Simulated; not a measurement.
# PdRb2Br6, a composed functional: a self-consistent calculation at fixed positions

Program: an electronic-structure code (development build), plane waves with its own PAW datasets. The cell is strained, with displaced atoms. It was generated, and needn't be a real material.

## Input

Lengths are in Å, energies in eV and positions fractional. Keys for the starting density, mixing and convergence are left out.

```yaml
crystal:
  lattice:
    - [-0.000223, 4.986581, 4.978725]
    - [4.970606, 0.010311, 4.968191]
    - [4.974438, 4.979879, 0.00648]
  atoms:
    - { symbol: Pd, position: [0.071273, 0.950781, 0.012576] }
    - { symbol: Rb, position: [0.274891, 0.234629, 0.261944] }
    - { symbol: Rb, position: [0.730477, 0.713111, 0.749305] }
    - { symbol: Br, position: [0.751905, 0.225747, 0.252125] }
    - { symbol: Br, position: [0.225225, 0.743505, 0.277215] }
    - { symbol: Br, position: [0.258998, 0.735443, 0.791283] }
    - { symbol: Br, position: [0.791494, 0.298157, 0.732449] }
    - { symbol: Br, position: [0.323484, 0.216581, 0.719677] }
    - { symbol: Br, position: [0.743125, 0.7007, 0.278129] }
kpoints:
  mp_grid: { grid: [3, 3, 3], shift: [0.5, 0.5, 0.5] }
magnetization:
  spin_polarized: false
scf:
  occupations: { method: gaussian, width: 0.0847 }
  lower_state_search: "off"
hamiltonian:
  pseudopotentials: { kind: paw }
  xc: { exchange: r2scan, correlation: pbesol }
basis:
  ecutwfc: 500
```

## Result

- Free energy: -30364.7484 eV per cell, -3373.8609 eV per atom (its zero depends on the PAW datasets)
- Energy extrapolated to zero smearing: -30364.7454 eV per cell
- Valence electrons: 78
- k-points at the start of the run: 14
- Spin: not polarised

Electrons near each atom are the smooth valence density's integral over a sphere (radii in Å: Pd 1.40, Rb 1.40, Br 1.40). The spheres may overlap, only waves up to 11 Å⁻¹ are summed, and the values aren't ionic charges.

| Atom | Electrons |
|---|---|
| Pd 1 | 17.62 |
| Rb 2 | 7.48 |
| Rb 3 | 7.54 |
| Br 4 | 6.11 |
| Br 5 | 6.45 |
| Br 6 | 6.37 |
| Br 7 | 6.13 |
| Br 8 | 6.06 |
| Br 9 | 6.03 |

Long-wave Fourier components of the smooth valence density, as its integral over the cell times exp(-iG·r), in electrons:

| h k l | d, Å | Re | Im |
|---|---|---|---|
| 1 0 0 | 5.750 | 11.5 | -6.07 |
| 1 1 1 | 5.749 | 21.9 | -3.67 |
| 0 0 1 | 5.739 | 12.9 | -1.35 |
| 0 1 0 | 5.734 | 11.9 | 4.67 |
| 1 0 1 | 4.978 | 9.87 | -9.80 |
| 0 1 1 | 4.973 | 11.5 | 2.96 |
| 1 1 0 | 4.970 | 11.9 | -5.31 |
| 2 1 1 | 3.523 | 13.2 | -4.89 |
| 1 1 2 | 3.519 | 14.9 | 0.54 |
| 1 -1 0 | 3.517 | 10.7 | -13.2 |
| 1 0 -1 | 3.517 | 14.8 | -3.95 |
| 1 2 1 | 3.514 | 14.0 | -1.31 |
| 0 1 -1 | 3.511 | 14.6 | 7.62 |
| 2 1 2 | 3.004 | 4.08 | -7.68 |

This state isn't known to be the ground state.
